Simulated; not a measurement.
# Y2Co4, r2SCAN +U: a self-consistent calculation at fixed positions

Program: an electronic-structure code (development build), plane waves with its own PAW datasets. The cell is a known structure type with other elements put in, at an estimated volume. It was generated, and needn't be a real material.

## Input

Lengths are in Å, energies in eV and positions fractional. Keys for the starting density, mixing and convergence are left out.

```yaml
crystal:
  lattice:
    - [0.0, 3.600666, 3.600666]
    - [3.600666, 0.0, 3.600666]
    - [3.600666, 3.600666, 0.0]
  atoms:
    - { symbol: "Y", position: [0.0, 0.0, 0.0] }
    - { symbol: "Y", position: [0.25, 0.25, 0.25] }
    - { symbol: Co, position: [0.625, 0.625, 0.625] }
    - { symbol: Co, position: [0.125, 0.625, 0.625] }
    - { symbol: Co, position: [0.625, 0.625, 0.125] }
    - { symbol: Co, position: [0.625, 0.125, 0.625] }
kpoints:
  mp_grid: { grid: [4, 4, 4], shift: [0.0, 0.0, 0.0] }
magnetization:
  spin_polarized: false
scf:
  occupations: { method: fermi_dirac }
  lower_state_search: "off"
hamiltonian:
  pseudopotentials: { kind: paw }
  xc: r2scan
  hubbard:
    projectors: all-electron-ortho-atomic
    sites: [{ species: Co, l: d, u: 4.91, j: 0.6 }]
basis:
  ecutwfc: 500
```

## Result

- Free energy: -28231.7309 eV per cell, -4705.2885 eV per atom (its zero depends on the PAW datasets)
- Energy extrapolated to zero smearing: -28231.6164 eV per cell
- Valence electrons: 90
- k-points at the start of the run: 8
- Spin: not polarised

Electrons near each atom are the smooth valence density's integral over a sphere (radii in Å: Y 1.40, Co 1.39). The spheres may overlap, only waves up to 11 Å⁻¹ are summed, and the values aren't ionic charges.

| Atom | Electrons |
|---|---|
| Y 1 | 8.98 |
| Y 2 | 8.98 |
| Co 3 | 16.81 |
| Co 4 | 16.81 |
| Co 5 | 16.81 |
| Co 6 | 16.81 |

Eigenvalues of the Hubbard occupation matrices (for one spin):

- Co 3 3d: 0.66 0.66 0.90 0.90 0.91
- Co 4 3d: 0.66 0.66 0.90 0.90 0.91
- Co 5 3d: 0.66 0.66 0.90 0.90 0.91
- Co 6 3d: 0.66 0.66 0.90 0.90 0.91

Long-wave Fourier components of the smooth valence density, as its integral over the cell times exp(-iG·r), in electrons:

| h k l | d, Å | Re | Im |
|---|---|---|---|
| 0 0 1 | 4.158 | -13.3 | 13.3 |
| 0 1 0 | 4.158 | -13.3 | 13.3 |
| 1 0 0 | 4.158 | -13.3 | 13.3 |
| 1 1 1 | 4.158 | -13.3 | -13.3 |
| 0 1 -1 | 2.546 | 8.42 | 0.00 |
| 1 0 -1 | 2.546 | 8.42 | 0.00 |
| 1 1 2 | 2.546 | 8.42 | 0.00 |
| 1 2 1 | 2.546 | 8.42 | 0.00 |
| 1 -1 0 | 2.546 | 8.42 | 0.00 |
| 2 1 1 | 2.546 | 8.42 | 0.00 |
| 0 1 2 | 2.171 | 17.9 | 17.9 |
| 0 2 1 | 2.171 | 17.9 | 17.9 |
| 1 0 2 | 2.171 | 17.9 | 17.9 |
| 1 1 -1 | 2.171 | 17.9 | -17.9 |

This state isn't known to be the ground state.
